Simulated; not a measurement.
# Ag2Li4Pb2, PBE: a self-consistent calculation at fixed positions

Program: an electronic-structure code (development build), plane waves with its own PAW datasets. The cell is a slab in vacuum. It was generated, and needn't be a real material.

## Input

Lengths are in Å, energies in eV and positions fractional. Keys for the starting density, mixing and convergence are left out.

```yaml
crystal:
  lattice:
    - [4.66276, 0.0, 0.0]
    - [-2.224009, 3.998205, 0.0]
    - [0.0, 0.0, 15.05022]
  atoms:
    - { symbol: Ag, position: [0.148437, 0.860472, 0.078183] }
    - { symbol: Ag, position: [0.881205, 0.102233, 0.35154] }
    - { symbol: Li, position: [0.525221, 0.516104, 0.222642] }
    - { symbol: Li, position: [0.256433, 0.868043, 0.497996] }
    - { symbol: Pb, position: [0.86575, 0.204811, 0.158521] }
    - { symbol: Pb, position: [0.491883, 0.475188, 0.406728] }
    - { symbol: Li, position: [0.367654, 0.487745, 0.036963] }
    - { symbol: Li, position: [0.291239, 0.901713, 0.305783] }
kpoints:
  mp_grid: { grid: [5, 5, 1], shift: [0.0, 0.5, 0.0] }
magnetization:
  spin_polarized: false
scf:
  occupations: { method: fermi_dirac }
  lower_state_search: "off"
hamiltonian:
  pseudopotentials: { kind: paw }
  xc: pbe
basis:
  ecutwfc: 420
```

## Result

- Free energy: -39812.3255 eV per cell, -4976.5407 eV per atom (its zero depends on the PAW datasets)
- Energy extrapolated to zero smearing: -39812.2559 eV per cell
- Valence electrons: 78
- k-points at the start of the run: 13
- Spin: not polarised

Electrons near each atom are the smooth valence density's integral over a sphere (radii in Å: Ag 1.40, Li 1.40, Pb 1.40). The spheres may overlap, only waves up to 11 Å⁻¹ are summed, and the values aren't ionic charges.

| Atom | Electrons |
|---|---|
| Ag 1 | 18.06 |
| Ag 2 | 18.19 |
| Li 3 | 2.74 |
| Li 4 | 2.42 |
| Pb 5 | 12.12 |
| Pb 6 | 12.20 |
| Li 7 | 2.66 |
| Li 8 | 2.80 |

Long-wave Fourier components of the smooth valence density, as the integral over the cell of the density times exp(-iG·r), in electrons:

| h k l | d, Å | Re | Im |
|---|---|---|---|
| 0 0 1 | 15.050 | 0.83 | -49.1 |
| 0 0 2 | 7.525 | 4.93 | 2.11 |
| 0 0 3 | 5.017 | 8.43 | -32.6 |
| 1 0 0 | 4.075 | 12.5 | -0.43 |
| 0 1 0 | 3.998 | 13.6 | -5.44 |
| 1 -1 0 | 3.981 | 4.09 | 5.91 |
| 1 0 1 | 3.933 | 17.4 | -20.9 |
| 1 0 -1 | 3.933 | 5.19 | -0.95 |
| 0 1 1 | 3.864 | -2.52 | -0.54 |
| 0 1 -1 | 3.864 | 14.9 | 19.6 |
| 1 -1 1 | 3.848 | -1.40 | -15.3 |
| 1 -1 -1 | 3.848 | -21.1 | -10.6 |
| 0 0 4 | 3.763 | -24.8 | -10.3 |
| 1 0 2 | 3.583 | -14.5 | -23.6 |

This state isn't known to be the ground state.
